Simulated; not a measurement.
# I2N2Ca4Hf, r2SCAN: a self-consistent calculation at fixed positions

Program: an electronic-structure code (development build), plane waves with its own PAW datasets. The cell is a crystal's, with a point defect. It was generated, and needn't be a real material.

## Input

Lengths are in Å, energies in eV and positions fractional. Keys for the starting density, mixing and convergence are left out.

```yaml
crystal:
  lattice:
    - [1.948981, 3.352393, 0.003837]
    - [-1.963877, 3.360994, -0.007419]
    - [0.064402, -0.011832, 22.270937]
  atoms:
    - { symbol: I, position: [0.344307, 0.335737, 0.748112] }
    - { symbol: I, position: [0.66195, 0.663966, 0.24955] }
    - { symbol: "N", position: [0.981685, 0.0007, 0.001692] }
    - { symbol: "N", position: [0.992073, 0.001608, 0.50009] }
    - { symbol: Ca, position: [0.333269, 0.342241, 0.081228] }
    - { symbol: Ca, position: [0.669474, 0.670281, 0.580732] }
    - { symbol: Ca, position: [0.341121, 0.332487, 0.418436] }
    - { symbol: Ca, position: [0.66533, 0.656585, 0.917762] }
    - { symbol: Hf, position: [0.330229, 0.345143, 0.203229] }
kpoints:
  mp_grid: { grid: [5, 5, 1], shift: [0.5, 0.5, 0.0] }
magnetization:
  spin_polarized: false
scf:
  occupations: { method: gaussian, width: 0.0147 }
  lower_state_search: "off"
hamiltonian:
  pseudopotentials: { kind: paw }
  xc: r2scan
total_charge: 2
basis:
  ecutwfc: 500
```

## Result

- Free energy: -38853.5372 eV per cell, -4317.0597 eV per atom (its zero depends on the PAW datasets)
- Energy extrapolated to zero smearing: -38853.5359 eV per cell
- Valence electrons: 108
- k-points at the start of the run: 13
- Spin: not polarised

Electrons near each atom are the smooth valence density's integral over a sphere (radii in Å: I 1.40, N 1.02, Ca 1.40, Hf 1.40). The spheres may overlap, only waves up to 11 Å⁻¹ are summed, and the values aren't ionic charges.

| Atom | Electrons |
|---|---|
| I 1 | 14.86 |
| I 2 | 15.54 |
| N 3 | 4.35 |
| N 4 | 4.36 |
| Ca 5 | 8.32 |
| Ca 6 | 8.17 |
| Ca 7 | 8.19 |
| Ca 8 | 8.17 |
| Hf 9 | 24.42 |

Long-wave Fourier components of the smooth valence density, as its integral over the cell times exp(-iG·r), in electrons:

| h k l | d, Å | Re | Im |
|---|---|---|---|
| 0 0 1 | 22.271 | 7.30 | -24.7 |
| 0 0 2 | 11.135 | -23.9 | -14.5 |
| 0 0 3 | 7.424 | -18.5 | 14.7 |
| 0 0 4 | 5.568 | 32.9 | 21.5 |
| 0 0 5 | 4.454 | 20.2 | -2.11 |
| 0 0 6 | 3.712 | -37.3 | -20.8 |
| 0 1 0 | 3.387 | -26.9 | -15.5 |
| 1 0 0 | 3.374 | -25.8 | -15.3 |
| 1 1 0 | 3.357 | -21.9 | 17.6 |
| 0 1 -1 | 3.351 | 2.35 | -14.4 |
| 0 1 1 | 3.346 | -9.59 | 5.65 |
| 1 0 1 | 3.338 | -9.74 | 3.77 |
| 1 0 -1 | 3.334 | 4.89 | -12.9 |
| 1 1 -1 | 3.320 | -8.35 | -3.46 |

This state isn't known to be the ground state.
